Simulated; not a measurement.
# Gd2S4Rb2, revPBE: a self-consistent calculation at fixed positions

Program: an electronic-structure code (development build), plane waves with its own PAW datasets. The cell is disordered. It was generated, and needn't be a real material.

## Input

Lengths are in Å, energies in eV and positions fractional. Keys for the starting density, mixing and convergence are left out.

```yaml
crystal:
  lattice:
    - [6.215494, -0.132389, 0.035149]
    - [0.301905, 6.126683, 0.325167]
    - [0.784384, -0.659698, 6.004415]
  atoms:
    - { symbol: Gd, position: [0.013024, 0.817372, 0.002536] }
    - { symbol: Gd, position: [0.081466, 0.572823, 0.483167] }
    - { symbol: S, position: [0.118507, 0.103166, 0.593106] }
    - { symbol: S, position: [0.204981, 0.177863, 0.2147] }
    - { symbol: S, position: [0.403929, 0.49637, 0.926554] }
    - { symbol: S, position: [0.435922, 0.779199, 0.218341] }
    - { symbol: Rb, position: [0.545615, 0.947568, 0.738429] }
    - { symbol: Rb, position: [0.676877, 0.277323, 0.238783] }
kpoints:
  mp_grid: { grid: [3, 3, 3], shift: [0.5, 0.5, 0.0] }
magnetization:
  spin_polarized: false
scf:
  occupations: { method: fermi_dirac, width: 0.0396 }
  lower_state_search: "off"
hamiltonian:
  pseudopotentials: { kind: paw }
  xc: revpbe
basis:
  ecutwfc: 420
```

## Result

- Free energy: -28831.7103 eV per cell, -3603.9638 eV per atom (its zero depends on the PAW datasets)
- Energy extrapolated to zero smearing: -28831.6563 eV per cell
- Valence electrons: 78
- k-points at the start of the run: 14
- Spin: not polarised

Electrons near each atom are the smooth valence density's integral over a sphere (radii in Å: Gd 1.40, S 1.32, Rb 1.40). The spheres may overlap, only waves up to 11 Å⁻¹ are summed, and the values aren't ionic charges.

| Atom | Electrons |
|---|---|
| Gd 1 | 15.87 |
| Gd 2 | 15.84 |
| S 3 | 5.24 |
| S 4 | 5.29 |
| S 5 | 5.17 |
| S 6 | 5.25 |
| Rb 7 | 7.52 |
| Rb 8 | 7.51 |

Long-wave Fourier components of the smooth valence density, as its integral over the cell times exp(-iG·r), in electrons:

| h k l | d, Å | Re | Im |
|---|---|---|---|
| 1 0 0 | 6.155 | 15.0 | -13.5 |
| 0 1 0 | 6.131 | 0.16 | 13.3 |
| 0 0 1 | 6.025 | 2.49 | -6.58 |
| 1 0 1 | 4.638 | -4.26 | 3.03 |
| 1 1 0 | 4.423 | 0.63 | 15.8 |
| 0 1 -1 | 4.418 | 16.3 | 2.41 |
| 1 -1 0 | 4.269 | -9.10 | -7.28 |
| 0 1 1 | 4.186 | 5.94 | 12.7 |
| 1 0 -1 | 4.036 | -3.90 | 6.23 |
| 1 -1 1 | 3.726 | 11.9 | -7.30 |
| 1 1 1 | 3.673 | 13.3 | -1.73 |
| 1 1 -1 | 3.467 | 16.0 | 9.69 |
| 1 -1 -1 | 3.283 | 19.2 | -12.4 |
| 2 0 0 | 3.077 | 18.5 | -16.6 |

This state isn't known to be the ground state.
